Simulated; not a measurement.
# P6Sn2, RPBE: a self-consistent calculation at fixed positions

Program: an electronic-structure code (development build), plane waves with its own PAW datasets. The cell is strained, with displaced atoms. It was generated, and needn't be a real material.

## Input

Lengths are in Å, energies in eV and positions fractional. Keys for the starting density, mixing and convergence are left out.

```yaml
crystal:
  lattice:
    - [3.663855, 2.074126, 3.700579]
    - [-3.719879, 2.068247, 3.763135]
    - [-0.033103, -4.13043, 3.724597]
  atoms:
    - { symbol: P, position: [0.803375, 0.254632, 0.795023] }
    - { symbol: P, position: [0.797125, 0.790613, 0.268991] }
    - { symbol: P, position: [0.261465, 0.779921, 0.789884] }
    - { symbol: P, position: [0.195133, 0.774182, 0.222357] }
    - { symbol: P, position: [0.74434, 0.200462, 0.209345] }
    - { symbol: P, position: [0.201728, 0.21136, 0.758613] }
    - { symbol: Sn, position: [0.262755, 0.25882, 0.24772] }
    - { symbol: Sn, position: [0.747888, 0.741097, 0.74445] }
kpoints:
  mp_grid: { grid: [4, 3, 4], shift: [0.0, 0.5, 0.0] }
magnetization:
  spin_polarized: false
scf:
  occupations: { method: fermi_dirac }
  lower_state_search: "off"
hamiltonian:
  pseudopotentials: { kind: paw }
  xc: rpbe
basis:
  ecutwfc: 420
```

## Result

- Free energy: -16618.6529 eV per cell, -2077.3316 eV per atom (its zero depends on the PAW datasets)
- Energy extrapolated to zero smearing: -16618.6135 eV per cell
- Valence electrons: 58
- k-points at the start of the run: 26
- Spin: not polarised

Electrons near each atom are the smooth valence density's integral over a sphere (radii in Å: P 1.39, Sn 1.40). The spheres may overlap, only waves up to 11 Å⁻¹ are summed, and the values aren't ionic charges.

| Atom | Electrons |
|---|---|
| P 1 | 4.64 |
| P 2 | 4.66 |
| P 3 | 4.41 |
| P 4 | 4.54 |
| P 5 | 4.60 |
| P 6 | 4.54 |
| Sn 7 | 12.15 |
| Sn 8 | 12.20 |

Long-wave Fourier components of the smooth valence density, as its integral over the cell times exp(-iG·r), in electrons:

| h k l | d, Å | Re | Im |
|---|---|---|---|
| 0 1 0 | 5.552 | 2.76 | 0.05 |
| 1 0 0 | 5.491 | 3.12 | 0.05 |
| 0 0 1 | 5.419 | 2.94 | -0.06 |
| 0 1 1 | 4.224 | -14.2 | -2.17 |
| 1 0 1 | 4.163 | -14.2 | -0.10 |
| 1 1 0 | 4.158 | -14.1 | 0.47 |
| 1 1 1 | 3.729 | 10.0 | -0.52 |
| 1 -1 0 | 3.692 | 14.5 | -0.62 |
| 1 0 -1 | 3.610 | 14.1 | -1.10 |
| 0 1 -1 | 3.605 | 14.2 | -0.38 |
| 1 -1 -1 | 3.064 | -1.29 | 0.23 |
| 1 -1 1 | 3.038 | -2.69 | -0.05 |
| 1 1 -1 | 2.990 | -3.61 | -0.07 |
| 0 2 0 | 2.776 | -23.1 | 0.22 |

This state isn't known to be the ground state.
